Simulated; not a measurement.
# Li8In4Cl4, r2SCAN: a self-consistent calculation at fixed positions

Program: an electronic-structure code (development build), plane waves with its own PAW datasets. The cell is a known structure type with other elements put in, at an estimated volume. It was generated, and needn't be a real material.

## Input

Lengths are in Å, energies in eV and positions fractional. Keys for the starting density, mixing and convergence are left out.

```yaml
crystal:
  lattice:
    - [6.472401, 0.0, 0.0]
    - [0.0, 7.53571, 0.0]
    - [0.0, -9.0e-06, 6.944578]
  atoms:
    - { symbol: Li, position: [0.37857, 0.35009, 0.04479] }
    - { symbol: Li, position: [0.18766, 0.10327, 0.60473] }
    - { symbol: Li, position: [0.12143, 0.64992, 0.5448] }
    - { symbol: Li, position: [0.31234, 0.89673, 0.10473] }
    - { symbol: Li, position: [0.87857, 0.14992, 0.95521] }
    - { symbol: Li, position: [0.68766, 0.39673, 0.39527] }
    - { symbol: Li, position: [0.62143, 0.85008, 0.45521] }
    - { symbol: Li, position: [0.81234, 0.60327, 0.89527] }
    - { symbol: In, position: [0.21346, 0.62605, 0.90368] }
    - { symbol: In, position: [0.28654, 0.37395, 0.40368] }
    - { symbol: In, position: [0.71346, 0.87395, 0.09632] }
    - { symbol: In, position: [0.78654, 0.12605, 0.59632] }
    - { symbol: Cl, position: [0.21708, 0.12225, 0.92598] }
    - { symbol: Cl, position: [0.28292, 0.87775, 0.42598] }
    - { symbol: Cl, position: [0.71708, 0.37775, 0.07402] }
    - { symbol: Cl, position: [0.78292, 0.62225, 0.57403] }
kpoints:
  mp_grid: { grid: [3, 3, 3], shift: [0.5, 0.5, 0.0] }
magnetization:
  spin_polarized: false
scf:
  occupations: { method: gaussian, width: 0.0508 }
  lower_state_search: "off"
hamiltonian:
  pseudopotentials: { kind: paw }
  xc: r2scan
basis:
  ecutwfc: 500
```

## Result

- Free energy: -28431.8487 eV per cell, -1776.9905 eV per atom (its zero depends on the PAW datasets)
- Energy extrapolated to zero smearing: -28431.8476 eV per cell
- Valence electrons: 104
- k-points at the start of the run: 8
- Spin: not polarised

Electrons near each atom are the smooth valence density's integral over a sphere (radii in Å: Li 1.40, In 1.40, Cl 1.28). The spheres may overlap, only waves up to 11 Å⁻¹ are summed, and the values aren't ionic charges.

| Atom | Electrons |
|---|---|
| Li 1 | 3.19 |
| Li 2 | 3.11 |
| Li 3 | 3.19 |
| Li 4 | 3.11 |
| Li 5 | 3.19 |
| Li 6 | 3.11 |
| Li 7 | 3.19 |
| Li 8 | 3.11 |
| In 9 | 11.44 |
| In 10 | 11.44 |
| In 11 | 11.44 |
| In 12 | 11.44 |
| Cl 13 | 6.34 |
| Cl 14 | 6.34 |
| Cl 15 | 6.34 |
| Cl 16 | 6.34 |

Long-wave Fourier components of the smooth valence density, as its integral over the cell times exp(-iG·r), in electrons:

| h k l | d, Å | Re | Im |
|---|---|---|---|
| 0 1 1 | 5.107 | 0.00 | 8.19 |
| 0 1 -1 | 5.107 | 0.00 | 8.19 |
| 1 1 0 | 4.910 | 0.00 | 10.0 |
| 1 -1 0 | 4.910 | 0.00 | 10.0 |
| 1 0 1 | 4.735 | 0.00 | 11.2 |
| 1 0 -1 | 4.735 | 0.00 | -11.2 |
| 1 1 1 | 4.009 | -0.88 | 7.14 |
| 1 -1 -1 | 4.009 | -0.88 | 7.14 |
| 1 1 -1 | 4.009 | -0.88 | -7.14 |
| 1 -1 1 | 4.009 | -0.88 | -7.14 |
| 0 2 0 | 3.768 | -0.20 | 0.00 |
| 0 0 2 | 3.472 | 30.7 | 0.00 |
| 0 2 1 | 3.312 | 32.5 | 0.00 |
| 0 2 -1 | 3.312 | -32.5 | 0.00 |

This state isn't known to be the ground state.
